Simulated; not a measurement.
# RuCl2O2H4, B3LYP: a self-consistent calculation at fixed positions

Program: an electronic-structure code (development build), plane waves with its own PAW datasets. The cell is a known structure type with other elements put in, then strained and with its atoms displaced. It was generated, and needn't be a real material.

## Input

Lengths are in Å, energies in eV and positions fractional. Keys for the starting density, mixing and convergence are left out.

```yaml
crystal:
  lattice:
    - [3.684288, 4.322902, 0.048849]
    - [3.609128, -4.259159, -0.029543]
    - [0.467545, -0.028419, -3.688623]
  atoms:
    - { symbol: Ru, position: [0.021027, 0.012963, 0.001516] }
    - { symbol: Cl, position: [0.225692, 0.250345, 0.452288] }
    - { symbol: Cl, position: [0.764723, 0.771579, 0.543215] }
    - { symbol: O, position: [0.253547, 0.788547, 0.992515] }
    - { symbol: O, position: [0.742164, 0.246996, 0.038971] }
    - { symbol: H, position: [0.395409, 0.770454, 0.866469] }
    - { symbol: H, position: [0.230163, 0.598824, 0.121533] }
    - { symbol: H, position: [0.586637, 0.230706, 0.137067] }
    - { symbol: H, position: [0.768613, 0.39904, 0.898689] }
kpoints:
  mp_grid: { grid: [2, 2, 3], shift: [0, 0, 0] }
magnetization:
  spin_polarized: false
scf:
  occupations: { method: fermi_dirac }
hamiltonian:
  pseudopotentials: { kind: paw }
  xc: b3lyp
basis:
  ecutwfc: 420
```

## Result

The hybrid ran on the mesh above. Its free energy and density were then corrected to a 3×4×5 mesh, by adding the change that a BLYP run showed between the two meshes.

- Free energy: -9264.4731 eV per cell, -1029.3859 eV per atom (its zero depends on the PAW datasets)
- Valence electrons: 46
- k-points at the start of the run: 8
- Spin: not polarised

Electrons near each atom are the smooth valence density's integral over a sphere (radii in Å: Ru 1.40, Cl 1.28, O 0.95, H 0.66). The spheres may overlap, only waves up to 11 Å⁻¹ are summed, and the values aren't ionic charges.

| Atom | Electrons |
|---|---|
| Ru 1 | 15.01 |
| Cl 2 | 6.28 |
| Cl 3 | 6.23 |
| O 4 | 6.01 |
| O 5 | 6.10 |
| H 6 | 1.15 |
| H 7 | 0.76 |
| H 8 | 1.18 |
| H 9 | 1.13 |

Long-wave Fourier components of the smooth valence density, as its integral over the cell times exp(-iG·r), in electrons:

| h k l | d, Å | Re | Im |
|---|---|---|---|
| 1 0 0 | 5.586 | 13.4 | -1.73 |
| 0 1 0 | 5.479 | 14.6 | -1.33 |
| 1 -1 0 | 4.290 | 9.86 | -1.01 |
| 0 0 1 | 3.689 | 14.1 | -1.29 |
| 1 1 0 | 3.619 | 13.1 | -2.97 |
| 0 1 1 | 3.221 | 6.44 | -0.74 |
| 1 0 1 | 3.204 | 7.33 | -1.60 |
| 1 0 -1 | 2.967 | 8.76 | -1.34 |
| 0 1 -1 | 2.922 | 13.2 | -0.95 |
| 1 -1 -1 | 2.822 | -6.35 | -2.88 |
| 2 0 0 | 2.793 | -6.61 | -2.96 |
| 1 -1 1 | 2.773 | -6.17 | -1.47 |
| 1 1 1 | 2.759 | 24.0 | -3.79 |
| 0 2 0 | 2.740 | -5.96 | 1.22 |

This state isn't known to be the ground state.
